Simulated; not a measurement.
# P2Li2Mg2Rh2, PBE: a self-consistent calculation at fixed positions

Program: an electronic-structure code (development build), plane waves with its own PAW datasets. The cell is disordered. It was generated, and needn't be a real material.

## Input

Lengths are in Å, energies in eV and positions fractional. Keys for the starting density, mixing and convergence are left out.

```yaml
crystal:
  lattice:
    - [4.956055, -0.946566, 0.824806]
    - [-0.389666, 4.211528, -0.103227]
    - [0.199182, -0.570303, 6.061649]
  atoms:
    - { symbol: P, position: [0.714295, 0.391187, 0.222168] }
    - { symbol: P, position: [0.8444, 0.499448, 0.582736] }
    - { symbol: Li, position: [0.263721, 0.882332, 0.7372] }
    - { symbol: Li, position: [0.003145, 0.331664, 0.876017] }
    - { symbol: Mg, position: [0.194599, 0.71742, 0.199049] }
    - { symbol: Mg, position: [0.690106, 0.751615, 0.948942] }
    - { symbol: Rh, position: [0.267379, 0.313182, 0.470156] }
    - { symbol: Rh, position: [0.763689, 0.941654, 0.40844] }
kpoints:
  mp_grid: { grid: [4, 5, 3], shift: [0.5, 0.0, 0.5] }
magnetization:
  spin_polarized: false
scf:
  occupations: { method: fermi_dirac }
  lower_state_search: "off"
hamiltonian:
  pseudopotentials: { kind: paw }
  xc: pbe
basis:
  ecutwfc: 420
```

## Result

- Free energy: -18575.5183 eV per cell, -2321.9398 eV per atom (its zero depends on the PAW datasets)
- Energy extrapolated to zero smearing: -18575.4671 eV per cell
- Valence electrons: 70
- k-points at the start of the run: 30
- Spin: not polarised

Electrons near each atom are the smooth valence density's integral over a sphere (radii in Å: P 1.39, Li 1.40, Mg 1.40, Rh 1.40). The spheres may overlap, only waves up to 11 Å⁻¹ are summed, and the values aren't ionic charges.

| Atom | Electrons |
|---|---|
| P 1 | 4.94 |
| P 2 | 4.87 |
| Li 3 | 2.86 |
| Li 4 | 3.22 |
| Mg 5 | 9.23 |
| Mg 6 | 9.19 |
| Rh 7 | 16.31 |
| Rh 8 | 16.46 |

Long-wave Fourier components of the smooth valence density, as its integral over the cell times exp(-iG·r), in electrons:

| h k l | d, Å | Re | Im |
|---|---|---|---|
| 0 0 1 | 5.943 | -17.2 | -14.1 |
| 1 0 0 | 4.827 | 2.77 | 3.53 |
| 1 0 1 | 4.140 | -2.49 | 4.10 |
| 0 1 0 | 4.056 | 0.97 | 6.23 |
| 1 -1 0 | 3.600 | 11.6 | 12.5 |
| 0 1 -1 | 3.458 | -7.86 | 17.4 |
| 1 0 -1 | 3.448 | 0.23 | 6.39 |
| 1 -1 1 | 3.389 | -7.31 | -4.84 |
| 0 1 1 | 3.251 | -1.07 | 12.2 |
| 0 0 2 | 2.972 | 11.5 | 12.9 |
| 1 -1 -1 | 2.841 | -12.6 | -8.91 |
| 1 1 0 | 2.771 | -11.6 | 10.5 |
| 1 0 2 | 2.769 | -15.4 | 4.69 |
| 1 1 1 | 2.572 | 17.9 | -18.5 |

This state isn't known to be the ground state.
